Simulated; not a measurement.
# B3C2Y2, a composed functional: a self-consistent calculation at fixed positions

Program: an electronic-structure code (development build), plane waves with its own PAW datasets. The cell is strained, with displaced atoms. It was generated, and needn't be a real material.

## Input

Lengths are in Å, energies in eV and positions fractional. Keys for the starting density, mixing and convergence are left out.

```yaml
crystal:
  lattice:
    - [3.472664, 0.016422, -0.013189]
    - [1.703138, -6.763541, -0.145455]
    - [0.014065, -0.073258, -3.661778]
  atoms:
    - { symbol: B, position: [0.999087, 0.004814, 0.009252] }
    - { symbol: C, position: [0.101129, 0.78762, 0.008681] }
    - { symbol: C, position: [0.897101, 0.212052, 0.008033] }
    - { symbol: B, position: [0.197159, 0.560699, 0.99262] }
    - { symbol: B, position: [0.782484, 0.43583, 0.00212] }
    - { symbol: "Y", position: [0.365677, 0.271067, 0.512706] }
    - { symbol: "Y", position: [0.643956, 0.726615, 0.507479] }
kpoints:
  mp_grid: { grid: [3, 2, 3], shift: [0, 0, 0] }
magnetization:
  spin_polarized: false
scf:
  occupations: { method: fermi_dirac, width: 0.011 }
hamiltonian:
  pseudopotentials: { kind: paw }
  xc: { preset: r2scan0, exx: 0.179 }
basis:
  ecutwfc: 500
```

## Result

The hybrid ran on the mesh above. Its free energy and density were then corrected to a 5×3×5 mesh, by adding the change that an r2SCAN run showed between the two meshes.

- Free energy: -8695.6119 eV per cell, -1242.2303 eV per atom (its zero depends on the PAW datasets)
- Valence electrons: 39
- k-points at the start of the run: 10
- Spin: not polarised

Electrons near each atom are the smooth valence density's integral over a sphere (radii in Å: B 1.15, C 1.06, Y 1.40). The spheres may overlap, only waves up to 11 Å⁻¹ are summed, and the values aren't ionic charges.

| Atom | Electrons |
|---|---|
| B 1 | 3.70 |
| C 2 | 4.25 |
| C 3 | 4.37 |
| B 4 | 3.27 |
| B 5 | 3.32 |
| Y 6 | 8.99 |
| Y 7 | 8.99 |

Long-wave Fourier components of the smooth valence density, as its integral over the cell times exp(-iG·r), in electrons:

| h k l | d, Å | Re | Im |
|---|---|---|---|
| 0 1 0 | 6.767 | -3.17 | -0.14 |
| 0 0 1 | 3.659 | -1.66 | 0.48 |
| 0 2 0 | 3.384 | -12.4 | -0.23 |
| 1 0 0 | 3.372 | -0.70 | 0.34 |
| 1 1 0 | 3.356 | -1.71 | 0.19 |
| 0 1 1 | 3.275 | 1.80 | -0.41 |
| 0 1 -1 | 3.166 | 1.45 | 0.22 |
| 1 -1 0 | 2.765 | 6.10 | -0.33 |
| 1 2 0 | 2.739 | 5.94 | -0.32 |
| 0 2 1 | 2.536 | 7.04 | -0.28 |
| 1 1 1 | 2.495 | 9.48 | -0.68 |
| 1 0 -1 | 2.482 | 9.58 | 0.46 |
| 1 0 1 | 2.477 | 9.86 | -0.61 |
| 1 1 -1 | 2.452 | 9.51 | 0.41 |

This state isn't known to be the ground state.
